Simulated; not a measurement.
# Gd2Sb2, PBE: a self-consistent calculation at fixed positions

Program: an electronic-structure code (development build), plane waves with its own PAW datasets. The cell is strained, with displaced atoms. It was generated, and needn't be a real material.

## Input

Lengths are in Å, energies in eV and positions fractional. Keys for the starting density, mixing and convergence are left out.

```yaml
crystal:
  lattice:
    - [-3.123281, 6.252833, 3.152393]
    - [3.120825, 0.027371, 3.095195]
    - [3.183327, 3.174005, -0.035131]
  atoms:
    - { symbol: Gd, position: [0.991475, 0.015321, 0.988995] }
    - { symbol: Gd, position: [0.474448, 0.478697, 0.013466] }
    - { symbol: Sb, position: [0.252516, 0.743063, 0.448389] }
    - { symbol: Sb, position: [0.761404, 0.24461, 0.495882] }
kpoints:
  mp_grid: { grid: [3, 5, 5], shift: [0.0, 0.5, 0.5] }
magnetization:
  spin_polarized: false
scf:
  occupations: { method: fermi_dirac }
  lower_state_search: "off"
hamiltonian:
  pseudopotentials: { kind: paw }
  xc: pbe
basis:
  ecutwfc: 420
```

## Result

- Free energy: -31623.3974 eV per cell, -7905.8494 eV per atom (its zero depends on the PAW datasets)
- Energy extrapolated to zero smearing: -31622.5325 eV per cell
- Valence electrons: 66
- k-points at the start of the run: 38
- Spin: not polarised

Electrons near each atom are the smooth valence density's integral over a sphere (radii in Å: Gd 1.40, Sb 1.40). The spheres may overlap, only waves up to 11 Å⁻¹ are summed, and the values aren't ionic charges.

| Atom | Electrons |
|---|---|
| Gd 1 | 15.82 |
| Gd 2 | 15.81 |
| Sb 3 | 13.30 |
| Sb 4 | 13.23 |

Long-wave Fourier components of the smooth valence density, as the integral over the cell of the density times exp(-iG·r), in electrons:

| h k l | d, Å | Re | Im |
|---|---|---|---|
| 1 0 0 | 7.250 | 0.95 | -1.74 |
| 1 0 1 | 3.819 | -3.81 | 0.11 |
| 0 1 1 | 3.796 | 3.23 | -0.27 |
| 0 1 0 | 3.750 | -0.04 | -2.84 |
| 0 0 1 | 3.677 | 4.09 | -3.80 |
| 2 0 0 | 3.625 | 3.01 | 6.95 |
| 1 1 1 | 3.623 | 3.96 | -0.60 |
| 1 -1 0 | 3.581 | 3.51 | 3.81 |
| 1 -1 -1 | 3.152 | 39.5 | -2.62 |
| 2 0 1 | 3.143 | 39.3 | 6.05 |
| 1 1 0 | 3.127 | 39.6 | 2.58 |
| 1 0 -1 | 2.919 | 2.37 | -3.12 |
| 2 1 1 | 2.875 | -2.90 | -3.31 |
| 2 -1 0 | 2.853 | -0.89 | 0.28 |

This state isn't known to be the ground state. Spin polarisation was switched off, and a magnetic state may lie much lower.
